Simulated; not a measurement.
# Rb3Au3Sn2, a composed functional: a self-consistent calculation at fixed positions

Program: an electronic-structure code (development build), plane waves with its own PAW datasets. The cell is a known structure type with other elements put in, at an estimated volume. It was generated, and needn't be a real material.

## Input

Lengths are in Å, energies in eV and positions fractional. Keys for the starting density, mixing and convergence are left out.

```yaml
crystal:
  lattice:
    - [6.335381, 0.0, 0.0]
    - [-3.167691, 5.486606, 0.0]
    - [-3.167691, 1.828869, 7.33233]
  atoms:
    - { symbol: Rb, position: [0.5, 0.5, 0.5] }
    - { symbol: Au, position: [0.5, 0.0, 0.0] }
    - { symbol: Au, position: [0.0, 0.5, 0.0] }
    - { symbol: Au, position: [0.5, 0.5, 0.0] }
    - { symbol: Sn, position: [0.2423, 0.7577, 0.7269] }
    - { symbol: Sn, position: [0.7577, 0.2423, 0.2731] }
    - { symbol: Rb, position: [0.0807, 0.9193, 0.2421] }
    - { symbol: Rb, position: [0.9193, 0.0807, 0.7579] }
kpoints:
  mp_grid: { grid: [4, 4, 3], shift: [0.0, 0.0, 0.0] }
magnetization:
  spin_polarized: false
scf:
  occupations: { method: fermi_dirac }
  lower_state_search: "off"
hamiltonian:
  pseudopotentials: { kind: paw }
  xc: { exchange: r2scan, correlation: pbe }
basis:
  ecutwfc: 500
```

## Result

- Free energy: -61396.0521 eV per cell, -7674.5065 eV per atom (its zero depends on the PAW datasets)
- Energy extrapolated to zero smearing: -61395.9614 eV per cell
- Valence electrons: 112
- k-points at the start of the run: 17
- Spin: not polarised

Electrons near each atom are the smooth valence density's integral over a sphere (radii in Å: Rb 1.40, Au 1.40, Sn 1.40). The spheres may overlap, only waves up to 11 Å⁻¹ are summed, and the values aren't ionic charges.

| Atom | Electrons |
|---|---|
| Rb 1 | 7.46 |
| Au 2 | 17.84 |
| Au 3 | 17.84 |
| Au 4 | 17.84 |
| Sn 5 | 12.29 |
| Sn 6 | 12.29 |
| Rb 7 | 7.50 |
| Rb 8 | 7.50 |

Long-wave Fourier components of the smooth valence density, as its integral over the cell times exp(-iG·r), in electrons:

| h k l | d, Å | Re | Im |
|---|---|---|---|
| 0 0 1 | 7.332 | 41.9 | 0.00 |
| 0 1 0 | 5.324 | -10.0 | 0.00 |
| 1 0 0 | 5.324 | -10.0 | 0.00 |
| 1 -1 -1 | 5.324 | -10.0 | 0.00 |
| 0 1 1 | 4.910 | -24.8 | 0.00 |
| 1 0 -1 | 4.910 | -24.8 | 0.00 |
| 1 -1 0 | 4.910 | -24.8 | 0.00 |
| 0 1 -1 | 3.884 | 5.81 | 0.00 |
| 1 0 1 | 3.884 | 5.81 | 0.00 |
| 1 -1 -2 | 3.884 | 5.81 | 0.00 |
| 0 0 2 | 3.666 | 17.6 | 0.00 |
| 0 1 2 | 3.432 | -21.3 | 0.00 |
| 1 0 -2 | 3.432 | -21.3 | 0.00 |
| 1 -1 1 | 3.432 | -21.3 | 0.00 |

This state isn't known to be the ground state.
